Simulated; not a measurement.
# S6Ba2Ag2La2, PBE: a self-consistent calculation at fixed positions

Program: an electronic-structure code (development build), plane waves with its own PAW datasets. The cell is disordered. It was generated, and needn't be a real material.

## Input

Lengths are in Å, energies in eV and positions fractional. Keys for the starting density, mixing and convergence are left out.

```yaml
crystal:
  lattice:
    - [7.493872, -0.399751, -1.378374]
    - [0.339955, 6.752264, 0.016567]
    - [0.210805, 0.287354, 6.113253]
  atoms:
    - { symbol: S, position: [0.529502, 0.633838, 0.243914] }
    - { symbol: S, position: [0.369668, 0.347926, 0.359142] }
    - { symbol: S, position: [0.096184, 0.777123, 0.223672] }
    - { symbol: S, position: [0.945163, 0.787806, 0.576769] }
    - { symbol: S, position: [0.648486, 0.394763, 0.522359] }
    - { symbol: S, position: [0.31083, 0.76066, 0.876071] }
    - { symbol: Ba, position: [0.745503, 0.005946, 0.173795] }
    - { symbol: Ba, position: [0.834367, 0.531016, 0.947351] }
    - { symbol: Ag, position: [0.068455, 0.028606, 0.881911] }
    - { symbol: Ag, position: [0.376857, 0.963219, 0.378142] }
    - { symbol: La, position: [0.397729, 0.328364, 0.889196] }
    - { symbol: La, position: [0.022292, 0.362347, 0.485711] }
kpoints:
  mp_grid: { grid: [3, 3, 3], shift: [0.5, 0.0, 0.5] }
magnetization:
  spin_polarized: false
scf:
  occupations: { method: fermi_dirac }
  lower_state_search: "off"
hamiltonian:
  pseudopotentials: { kind: paw }
  xc: pbe
basis:
  ecutwfc: 420
```

## Result

- Free energy: -44997.6891 eV per cell, -3749.8074 eV per atom (its zero depends on the PAW datasets)
- Energy extrapolated to zero smearing: -44997.5747 eV per cell
- Valence electrons: 116
- k-points at the start of the run: 14
- Spin: not polarised

Electrons near each atom are the smooth valence density's integral over a sphere (radii in Å: S 1.32, Ba 1.40, Ag 1.40, La 1.40). The spheres may overlap, only waves up to 11 Å⁻¹ are summed, and the values aren't ionic charges.

| Atom | Electrons |
|---|---|
| S 1 | 5.30 |
| S 2 | 5.44 |
| S 3 | 5.28 |
| S 4 | 5.26 |
| S 5 | 5.43 |
| S 6 | 5.12 |
| Ba 7 | 7.44 |
| Ba 8 | 7.47 |
| Ag 9 | 18.09 |
| Ag 10 | 17.96 |
| La 11 | 8.21 |
| La 12 | 8.25 |

Long-wave Fourier components of the smooth valence density, as its integral over the cell times exp(-iG·r), in electrons:

| h k l | d, Å | Re | Im |
|---|---|---|---|
| 1 0 0 | 7.545 | 4.59 | -16.1 |
| 0 1 0 | 6.752 | 16.4 | -0.38 |
| 0 0 1 | 6.047 | 0.82 | -6.94 |
| 1 0 -1 | 5.104 | 9.89 | -15.7 |
| 1 1 0 | 5.042 | 6.24 | -14.0 |
| 1 -1 0 | 5.021 | 6.26 | -17.7 |
| 0 1 1 | 4.624 | 11.0 | -3.17 |
| 1 0 1 | 4.409 | 11.2 | 20.2 |
| 0 1 -1 | 4.394 | -3.68 | 6.20 |
| 1 -1 -1 | 4.153 | 13.6 | -15.4 |
| 1 1 -1 | 3.995 | 14.8 | -7.17 |
| 2 0 0 | 3.772 | 12.8 | 11.5 |
| 1 1 1 | 3.761 | 15.9 | 15.1 |
| 1 -1 1 | 3.626 | 22.0 | 16.7 |

This state isn't known to be the ground state.
